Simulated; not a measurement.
# Cs2Br6Cd2, PBE: a self-consistent calculation at fixed positions

Program: an electronic-structure code (development build), plane waves with its own PAW datasets. The cell is strained, with displaced atoms. It was generated, and needn't be a real material.

## Input

Lengths are in Å, energies in eV and positions fractional. Keys for the starting density, mixing and convergence are left out.

```yaml
crystal:
  lattice:
    - [7.528111, -0.102457, -0.0545]
    - [-3.852786, 6.655137, 0.052276]
    - [-0.046631, 0.024726, 6.674181]
  atoms:
    - { symbol: Cs, position: [0.663147, 0.331478, 0.259567] }
    - { symbol: Cs, position: [0.327226, 0.668237, 0.752446] }
    - { symbol: Br, position: [0.158625, 0.826216, 0.243805] }
    - { symbol: Br, position: [0.317132, 0.162092, 0.748992] }
    - { symbol: Br, position: [0.168424, 0.332869, 0.2453] }
    - { symbol: Br, position: [0.825833, 0.1621, 0.743552] }
    - { symbol: Br, position: [0.671153, 0.827889, 0.250472] }
    - { symbol: Br, position: [0.834059, 0.667602, 0.753066] }
    - { symbol: Cd, position: [0.002226, 0.005751, 0.004465] }
    - { symbol: Cd, position: [0.997869, 0.997225, 0.503245] }
kpoints:
  mp_grid: { grid: [3, 3, 3], shift: [0.5, 0.5, 0.0] }
magnetization:
  spin_polarized: false
scf:
  occupations: { method: fermi_dirac, width: 0.013 }
  lower_state_search: "off"
hamiltonian:
  pseudopotentials: { kind: paw }
  xc: pbe
basis:
  ecutwfc: 420
```

## Result

- Free energy: -44562.0248 eV per cell, -4456.2025 eV per atom (its zero depends on the PAW datasets)
- Energy extrapolated to zero smearing: -44562.0248 eV per cell
- Valence electrons: 100
- k-points at the start of the run: 14
- Spin: not polarised

Electrons near each atom are the smooth valence density's integral over a sphere (radii in Å: Cs 1.40, Br 1.40, Cd 1.40). The spheres may overlap, only waves up to 11 Å⁻¹ are summed, and the values aren't ionic charges.

| Atom | Electrons |
|---|---|
| Cs 1 | 6.68 |
| Cs 2 | 6.68 |
| Br 3 | 6.10 |
| Br 4 | 6.14 |
| Br 5 | 6.11 |
| Br 6 | 6.10 |
| Br 7 | 6.11 |
| Br 8 | 6.10 |
| Cd 9 | 18.68 |
| Cd 10 | 18.67 |

Long-wave Fourier components of the smooth valence density, as its integral over the cell times exp(-iG·r), in electrons:

| h k l | d, Å | Re | Im |
|---|---|---|---|
| 0 0 1 | 6.673 | -0.09 | -0.12 |
| 1 -1 0 | 6.615 | 35.7 | 0.04 |
| 0 1 0 | 6.602 | 35.2 | 0.09 |
| 1 0 0 | 6.464 | 35.8 | -0.14 |
| 1 -1 -1 | 4.736 | 1.40 | 1.04 |
| 0 1 1 | 4.710 | -1.05 | 0.24 |
| 0 1 -1 | 4.677 | 0.93 | -0.66 |
| 1 0 -1 | 4.663 | -0.92 | -1.32 |
| 1 -1 1 | 4.661 | -0.95 | -0.01 |
| 1 0 1 | 4.623 | 1.47 | -1.04 |
| 1 -2 0 | 3.845 | 31.2 | 0.86 |
| 2 -1 0 | 3.763 | 31.0 | -0.17 |
| 1 1 0 | 3.755 | 30.9 | 0.17 |
| 1 -2 -1 | 3.351 | 0.10 | 1.25 |

This state isn't known to be the ground state.
